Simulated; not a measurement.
# OY, PBE: a self-consistent calculation at fixed positions

Program: an electronic-structure code (development build), plane waves with its own PAW datasets. The cell is a known structure type with other elements put in, at an estimated volume. It was generated, and needn't be a real material.

## Input

Lengths are in Å, energies in eV and positions fractional. Keys for the starting density, mixing and convergence are left out.

```yaml
crystal:
  lattice:
    - [3.251486, 0.0, 0.0]
    - [0.0, 3.251486, 0.0]
    - [0.0, 0.0, 3.251486]
  atoms:
    - { symbol: O, position: [0.5, 0.5, 0.5] }
    - { symbol: "Y", position: [0.0, 0.0, 0.0] }
kpoints:
  mp_grid: { grid: [6, 6, 6], shift: [0.0, 0.0, 0.0] }
magnetization:
  spin_polarized: false
scf:
  occupations: { method: methfessel_paxton, width: 0.0205 }
  lower_state_search: "off"
hamiltonian:
  pseudopotentials: { kind: paw }
  xc: pbe
basis:
  ecutwfc: 420
```

## Result

- Free energy: -4417.2625 eV per cell, -2208.6312 eV per atom (its zero depends on the PAW datasets)
- Energy extrapolated to zero smearing: -4417.2625 eV per cell
- Valence electrons: 17
- k-points at the start of the run: 20
- Spin: not polarised

Electrons near each atom are the smooth valence density's integral over a sphere (radii in Å: O 0.95, Y 1.40). The spheres may overlap, only waves up to 11 Å⁻¹ are summed, and the values aren't ionic charges.

| Atom | Electrons |
|---|---|
| O 1 | 5.49 |
| Y 2 | 8.89 |

Long-wave Fourier components of the smooth valence density, as the integral over the cell of the density times exp(-iG·r), in electrons:

| h k l | d, Å | Re | Im |
|---|---|---|---|
| 0 0 1 | 3.252 | 1.02 | 0.00 |
| 0 1 0 | 3.252 | 1.02 | 0.00 |
| 1 0 0 | 3.252 | 1.02 | 0.00 |
| 0 1 1 | 2.299 | 7.20 | 0.00 |
| 0 1 -1 | 2.299 | 7.20 | 0.00 |
| 1 0 1 | 2.299 | 7.20 | 0.00 |
| 1 0 -1 | 2.299 | 7.20 | 0.00 |
| 1 1 0 | 2.299 | 7.20 | 0.00 |
| 1 -1 0 | 2.299 | 7.20 | 0.00 |
| 1 1 1 | 1.877 | -0.22 | 0.00 |
| 1 1 -1 | 1.877 | -0.22 | 0.00 |
| 1 -1 1 | 1.877 | -0.22 | 0.00 |
| 1 -1 -1 | 1.877 | -0.22 | 0.00 |
| 0 0 2 | 1.626 | 3.79 | 0.00 |

This state isn't known to be the ground state.
